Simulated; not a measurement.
# PdMn3N, r2SCAN +U with spin-orbit coupling: a self-consistent calculation at fixed positions

Program: an electronic-structure code (development build), plane waves with its own PAW datasets. The cell is strained, with displaced atoms. It was generated, and needn't be a real material.

## Input

Lengths are in Å, energies in eV and positions fractional. Keys for the starting density, mixing and convergence are left out.

```yaml
crystal:
  lattice:
    - [3.98265, -0.030281, 0.086387]
    - [-0.030281, 3.871411, -0.034056]
    - [0.086387, -0.034056, 3.892988]
  atoms:
    - { symbol: Pd, position: [0.964702, 0.985338, 0.996255], spin: 1, spin_axis: [0.02218, -0.00875, 0.99972] }
    - { symbol: Mn, position: [0.990952, 0.5072, 0.520062], spin: -4.5, spin_axis: [0.02218, -0.00875, 0.99972] }
    - { symbol: Mn, position: [0.503521, 0.009409, 0.533823], spin: 4.5, spin_axis: [0.02218, -0.00875, 0.99972] }
    - { symbol: Mn, position: [0.526469, 0.442108, 0.024279], spin: -4.5, spin_axis: [0.02218, -0.00875, 0.99972] }
    - { symbol: "N", position: [0.571133, 0.488598, 0.527414] }
kpoints:
  mp_grid: { grid: [5, 5, 5], shift: [0.0, 0.5, 0.5] }
magnetization:
  noncollinear: true
  spin_orbit: true
scf:
  occupations: { method: fermi_dirac }
hamiltonian:
  pseudopotentials: { kind: paw_fr }
  xc: r2scan
  hubbard:
    projectors: all-electron-ortho-atomic
    sites:
      - { species: Mn, l: d, u: 3.4, j: 0.65 }
      - { species: Pd, l: d, u: 3.01, j: 0.56 }
basis:
  ecutwfc: 500
```

## Result

- Free energy: -19068.9739 eV per cell, -3813.7948 eV per atom (its zero depends on the PAW datasets)
- Energy extrapolated to zero smearing: -19068.9528 eV per cell
- Valence electrons: 68
- k-points at the start of the run: 125
- Spin: spinor wavefunctions
- Total spin moment of the cell: about (-0.1, 0.0, -4.0) μB

Electrons near each atom are the smooth valence density's integral over a sphere (radii in Å: Pd 1.40, Mn 1.40, N 1.02). The spheres may overlap, only waves up to 11 Å⁻¹ are summed, and the values aren't ionic charges. The spin moments are the program's own, under a smooth weight round each atom that overlaps its neighbours', so an atom can show some of a neighbour's spin and they needn't add up to the total.

| Atom | Electrons | Spin moment (x, y, z), μB |
|---|---|---|
| Pd 1 | 17.64 | 0.00, 0.00, -0.09 |
| Mn 2 | 15.19 | -0.08, 0.03, -3.60 |
| Mn 3 | 14.90 | 0.08, -0.03, 3.66 |
| Mn 4 | 14.86 | -0.08, 0.03, -3.74 |
| N 5 | 5.44 | -0.01, 0.00, -0.43 |

Eigenvalues of the Hubbard occupation matrices (spin and orbital together):

- Pd 1 4d: 0.93 0.94 0.95 0.96 0.96 0.96 0.96 0.97 0.97 0.98
- Mn 2 3d: 0.07 0.08 0.12 0.17 0.34 0.82 0.97 0.98 0.98 0.99
- Mn 3 3d: 0.06 0.09 0.10 0.10 0.35 0.87 0.97 0.97 0.97 0.99
- Mn 4 3d: 0.06 0.07 0.10 0.16 0.28 0.88 0.97 0.98 0.99 0.99

Long-wave Fourier components of the smooth valence density, as its integral over the cell times exp(-iG·r), in electrons:

| h k l | d, Å | Re | Im |
|---|---|---|---|
| 1 0 0 | 3.979 | -1.69 | 7.77 |
| 0 0 1 | 3.890 | -1.62 | 3.21 |
| 0 1 0 | 3.871 | -1.20 | -3.39 |
| 1 0 1 | 2.844 | 3.78 | 2.29 |
| 1 -1 0 | 2.795 | 2.53 | -6.62 |
| 0 1 -1 | 2.767 | 5.55 | -4.04 |
| 1 1 0 | 2.754 | 3.35 | 4.76 |
| 1 0 -1 | 2.723 | 3.89 | 1.43 |
| 0 1 1 | 2.721 | 4.55 | -0.16 |
| 1 -1 1 | 2.318 | 30.6 | -4.01 |
| 1 1 1 | 2.267 | 30.9 | 1.26 |
| 1 1 -1 | 2.229 | 30.0 | 8.07 |
| 1 -1 -1 | 2.225 | 30.0 | 2.66 |
| 2 0 0 | 1.990 | 30.0 | -0.44 |

This state isn't known to be the ground state.
